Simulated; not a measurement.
# Cu2F6K2, LDA: a self-consistent calculation at fixed positions

Program: an electronic-structure code (development build), plane waves with its own PAW datasets. The cell is a known structure type with other elements put in, at an estimated volume. It was generated, and needn't be a real material.

## Input

Lengths are in Å, energies in eV and positions fractional. Keys for the starting density, mixing and convergence are left out.

```yaml
crystal:
  lattice:
    - [4.10490376, 0.0, 0.0]
    - [0.0, 4.10490376, 0.0]
    - [0.0, 0.0, 8.20980752]
  atoms:
    - { symbol: Cu, position: [0.0, 0.0, 0.0], spin: 1.0 }
    - { symbol: Cu, position: [0.0, 0.0, 0.5], spin: -1.0 }
    - { symbol: F, position: [0.5, 0.0, 0.0] }
    - { symbol: F, position: [0.5, 0.0, 0.5] }
    - { symbol: F, position: [0.0, 0.5, 0.0] }
    - { symbol: F, position: [0.0, 0.5, 0.5] }
    - { symbol: F, position: [0.0, 0.0, 0.25] }
    - { symbol: F, position: [0.0, 0.0, 0.75] }
    - { symbol: K, position: [0.5, 0.5, 0.25] }
    - { symbol: K, position: [0.5, 0.5, 0.75] }
kpoints:
  mp_grid: { grid: [5, 5, 3], shift: [0.5, 0.5, 0.5] }
magnetization:
  spin_polarized: true
scf:
  occupations: { method: fermi_dirac, width: 0.0117 }
hamiltonian:
  pseudopotentials: { kind: paw }
  xc: lda
basis:
  ecutwfc: 420
```

## Result

- Free energy: -20870.4188 eV per cell, -2087.0419 eV per atom (its zero depends on the PAW datasets)
- Energy extrapolated to zero smearing: -20870.4181 eV per cell
- Valence electrons: 98
- k-points at the start of the run: 12
- Spin: collinear
- Total spin moment of the cell: about 0.0 μB

Electrons near each atom are the smooth valence density's integral over a sphere (radii in Å: Cu 1.40, F 0.96, K 1.40). The spheres may overlap, only waves up to 11 Å⁻¹ are summed, and the values aren't ionic charges. The spin moments are the program's own, from other spheres that don't overlap.

| Atom | Electrons | Spin moment, μB |
|---|---|---|
| Cu 1 | 18.56 | 0.41 |
| Cu 2 | 18.56 | -0.41 |
| F 3 | 6.64 | 0.06 |
| F 4 | 6.64 | -0.06 |
| F 5 | 6.64 | 0.06 |
| F 6 | 6.64 | -0.06 |
| F 7 | 6.64 | 0.00 |
| F 8 | 6.64 | 0.00 |
| K 9 | 7.79 | 0.00 |
| K 10 | 7.79 | 0.00 |

Long-wave Fourier components of the smooth valence density, as the integral over the cell of the density times exp(-iG·r), in electrons:

| h k l | d, Å | Re | Im |
|---|---|---|---|
| 0 0 2 | 4.105 | 31.8 | 0.00 |
| 0 1 0 | 4.105 | 31.8 | 0.00 |
| 1 0 0 | 4.105 | 31.8 | 0.00 |
| 0 1 2 | 2.903 | 27.4 | 0.00 |
| 0 1 -2 | 2.903 | 27.4 | 0.00 |
| 1 0 2 | 2.903 | 27.4 | 0.00 |
| 1 0 -2 | 2.903 | 27.4 | 0.00 |
| 1 1 0 | 2.903 | 27.4 | 0.00 |
| 1 -1 0 | 2.903 | 27.4 | 0.00 |
| 1 1 2 | 2.370 | -10.1 | 0.00 |
| 1 1 -2 | 2.370 | -10.1 | 0.00 |
| 1 -1 2 | 2.370 | -10.1 | 0.00 |
| 1 -1 -2 | 2.370 | -10.1 | 0.00 |
| 0 0 4 | 2.053 | 53.7 | 0.00 |

This state isn't known to be the ground state.
